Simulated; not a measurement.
# B2Lu, r2SCAN: a self-consistent calculation at fixed positions

Program: an electronic-structure code (development build), plane waves with its own PAW datasets. The cell is disordered. It was generated, and needn't be a real material.

## Input

Lengths are in Å, energies in eV and positions fractional. Keys for the starting density, mixing and convergence are left out.

```yaml
crystal:
  lattice:
    - [3.461398, -0.614826, 0.048591]
    - [-0.236871, 3.14384, 0.721588]
    - [-0.455051, -0.804531, 3.031417]
  atoms:
    - { symbol: B, position: [0.895065, 0.667031, 0.233422] }
    - { symbol: B, position: [0.413887, 0.695102, 0.297104] }
    - { symbol: Lu, position: [0.069159, 0.210232, 0.753185] }
kpoints:
  mp_grid: { grid: [5, 6, 6], shift: [0.0, 0.5, 0.0] }
magnetization:
  spin_polarized: false
scf:
  occupations: { method: fermi_dirac }
  lower_state_search: "off"
hamiltonian:
  pseudopotentials: { kind: paw }
  xc: r2scan
basis:
  ecutwfc: 500
```

## Result

- Free energy: -15055.6096 eV per cell, -5018.5365 eV per atom (its zero depends on the PAW datasets)
- Energy extrapolated to zero smearing: -15055.5828 eV per cell
- Valence electrons: 31
- k-points at the start of the run: 90
- Spin: not polarised

Electrons near each atom are the smooth valence density's integral over a sphere (radii in Å: B 1.15, Lu 1.40). The spheres may overlap, only waves up to 11 Å⁻¹ are summed, and the values aren't ionic charges.

| Atom | Electrons |
|---|---|
| B 1 | 3.21 |
| B 2 | 2.99 |
| Lu 3 | 23.47 |

Long-wave Fourier components of the smooth valence density, as the integral over the cell of the density times exp(-iG·r), in electrons:

| h k l | d, Å | Re | Im |
|---|---|---|---|
| 1 0 0 | 3.400 | 16.8 | -7.63 |
| 0 0 1 | 3.155 | 0.08 | 14.8 |
| 0 1 0 | 3.138 | 3.09 | -14.3 |
| 1 -1 0 | 2.647 | 10.0 | 12.3 |
| 1 0 -1 | 2.426 | -5.82 | -13.4 |
| 0 1 -1 | 2.276 | -14.9 | -4.53 |
| 1 0 1 | 2.213 | 6.42 | 12.6 |
| 0 1 1 | 2.177 | 14.3 | 3.52 |
| 1 1 0 | 2.070 | -2.50 | -12.8 |
| 1 -1 -1 | 2.063 | 10.2 | -8.20 |
| 1 -1 1 | 1.994 | -9.53 | 7.90 |
| 1 1 -1 | 1.802 | -11.2 | 1.85 |
| 2 0 0 | 1.700 | 6.81 | -7.78 |
| 2 -1 0 | 1.674 | 9.30 | 4.32 |

This state isn't known to be the ground state.
